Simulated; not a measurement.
# Cs3Cl6Sc, r2SCAN: a self-consistent calculation at fixed positions

Program: an electronic-structure code (development build), plane waves with its own PAW datasets. The cell is a known structure type with other elements put in, at an estimated volume. It was generated, and needn't be a real material.

## Input

Lengths are in Å, energies in eV and positions fractional. Keys for the starting density, mixing and convergence are left out.

```yaml
crystal:
  lattice:
    - [0.0, 5.33244, 5.33244]
    - [5.33244, 0.0, 5.33244]
    - [5.33244, 5.33244, 0.0]
  atoms:
    - { symbol: Cs, position: [0.25, 0.25, 0.25] }
    - { symbol: Cs, position: [0.75, 0.75, 0.75] }
    - { symbol: Cs, position: [0.5, 0.5, 0.5] }
    - { symbol: Cl, position: [0.2299, 0.7701, 0.7701] }
    - { symbol: Cl, position: [0.7701, 0.2299, 0.7701] }
    - { symbol: Cl, position: [0.7701, 0.2299, 0.2299] }
    - { symbol: Cl, position: [0.2299, 0.7701, 0.2299] }
    - { symbol: Cl, position: [0.7701, 0.7701, 0.2299] }
    - { symbol: Cl, position: [0.2299, 0.2299, 0.7701] }
    - { symbol: Sc, position: [0.0, 0.0, 0.0] }
kpoints:
  mp_grid: { grid: [3, 3, 3], shift: [0.0, 0.0, 0.0] }
magnetization:
  spin_polarized: false
scf:
  occupations: { method: fermi_dirac }
  lower_state_search: "off"
hamiltonian:
  pseudopotentials: { kind: paw }
  xc: r2scan
total_charge: -1
basis:
  ecutwfc: 500
```

## Result

- Free energy: -25714.0458 eV per cell, -2571.4046 eV per atom (its zero depends on the PAW datasets)
- Energy extrapolated to zero smearing: -25713.9601 eV per cell
- Valence electrons: 81
- k-points at the start of the run: 4
- Spin: not polarised

Electrons near each atom are the smooth valence density's integral over a sphere (radii in Å: Cs 1.40, Cl 1.28, Sc 1.40). The spheres may overlap, only waves up to 11 Å⁻¹ are summed, and the values aren't ionic charges.

| Atom | Electrons |
|---|---|
| Cs 1 | 6.69 |
| Cs 2 | 6.69 |
| Cs 3 | 6.90 |
| Cl 4 | 6.33 |
| Cl 5 | 6.33 |
| Cl 6 | 6.33 |
| Cl 7 | 6.33 |
| Cl 8 | 6.33 |
| Cl 9 | 6.33 |
| Sc 10 | 9.89 |

Long-wave Fourier components of the smooth valence density, as its integral over the cell times exp(-iG·r), in electrons:

| h k l | d, Å | Re | Im |
|---|---|---|---|
| 0 0 1 | 6.157 | 7.13 | 0.00 |
| 0 1 0 | 6.157 | 7.13 | 0.00 |
| 1 0 0 | 6.157 | 7.13 | 0.00 |
| 1 1 1 | 6.157 | 7.13 | 0.00 |
| 0 1 1 | 5.332 | 14.9 | 0.00 |
| 1 0 1 | 5.332 | 14.9 | 0.00 |
| 1 1 0 | 5.332 | 14.9 | 0.00 |
| 1 2 1 | 3.771 | 11.8 | 0.00 |
| 2 1 1 | 3.771 | 11.8 | 0.00 |
| 0 1 -1 | 3.771 | 11.8 | 0.00 |
| 1 0 -1 | 3.771 | 11.8 | 0.00 |
| 1 1 2 | 3.771 | 11.8 | 0.00 |
| 1 -1 0 | 3.771 | 11.8 | 0.00 |
| 0 1 2 | 3.216 | 2.33 | 0.00 |

This state isn't known to be the ground state.
